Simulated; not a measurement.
# Ba2CaMoO5, r2SCAN: a self-consistent calculation at fixed positions

Program: an electronic-structure code (development build), plane waves with its own PAW datasets. The cell is a crystal's, with a point defect. It was generated, and needn't be a real material.

## Input

Lengths are in Å, energies in eV and positions fractional. Keys for the starting density, mixing and convergence are left out.

```yaml
crystal:
  lattice:
    - [-0.012332, 4.220632, 4.189228]
    - [4.275082, 0.006124, 4.170772]
    - [4.27317, 4.200264, 0.008036]
  atoms:
    - { symbol: Ba, position: [0.253971, 0.252094, 0.248708] }
    - { symbol: Ba, position: [0.738559, 0.73864, 0.744033] }
    - { symbol: Ca, position: [0.981892, 0.017346, 0.008432] }
    - { symbol: Mo, position: [0.492007, 0.496051, 0.493054] }
    - { symbol: O, position: [0.746301, 0.251967, 0.28795] }
    - { symbol: O, position: [0.290273, 0.735629, 0.261701] }
    - { symbol: O, position: [0.277851, 0.729108, 0.731844] }
    - { symbol: O, position: [0.264988, 0.287496, 0.73446] }
    - { symbol: O, position: [0.738471, 0.728106, 0.257575] }
kpoints:
  mp_grid: { grid: [4, 4, 4], shift: [0.5, 0.0, 0.5] }
magnetization:
  spin_polarized: false
scf:
  occupations: { method: methfessel_paxton, width: 0.2718 }
  lower_state_search: "off"
hamiltonian:
  pseudopotentials: { kind: paw }
  xc: r2scan
total_charge: 2
basis:
  ecutwfc: 500
```

## Result

- Free energy: -21592.7270 eV per cell, -2399.1919 eV per atom (its zero depends on the PAW datasets)
- Energy extrapolated to zero smearing: -21592.7271 eV per cell
- Valence electrons: 72
- k-points at the start of the run: 32
- Spin: not polarised

Electrons near each atom are the smooth valence density's integral over a sphere (radii in Å: Ba 1.40, Ca 1.40, Mo 1.40, O 0.95). The spheres may overlap, only waves up to 11 Å⁻¹ are summed, and the values aren't ionic charges.

| Atom | Electrons |
|---|---|
| Ba 1 | 7.25 |
| Ba 2 | 7.25 |
| Ca 3 | 8.57 |
| Mo 4 | 13.37 |
| O 5 | 5.68 |
| O 6 | 5.68 |
| O 7 | 5.61 |
| O 8 | 5.72 |
| O 9 | 5.64 |

Long-wave Fourier components of the smooth valence density, as its integral over the cell times exp(-iG·r), in electrons:

| h k l | d, Å | Re | Im |
|---|---|---|---|
| 1 0 0 | 4.893 | -6.94 | -5.06 |
| 1 1 1 | 4.875 | -6.60 | -6.72 |
| 0 1 0 | 4.864 | -6.82 | 4.74 |
| 0 0 1 | 4.862 | -6.23 | -6.46 |
| 0 1 1 | 4.280 | 11.0 | -1.19 |
| 1 0 1 | 4.207 | 22.2 | 1.16 |
| 1 1 0 | 4.176 | 11.2 | -0.23 |
| 1 -1 0 | 3.006 | 15.8 | 4.51 |
| 1 1 2 | 2.995 | 16.0 | 3.82 |
| 1 0 -1 | 2.993 | 6.40 | 0.62 |
| 1 2 1 | 2.985 | 6.64 | 1.11 |
| 2 1 1 | 2.973 | 15.8 | 3.40 |
| 0 1 -1 | 2.954 | 15.4 | 0.58 |
| 1 -1 -1 | 2.577 | 0.35 | -2.67 |

This state isn't known to be the ground state.
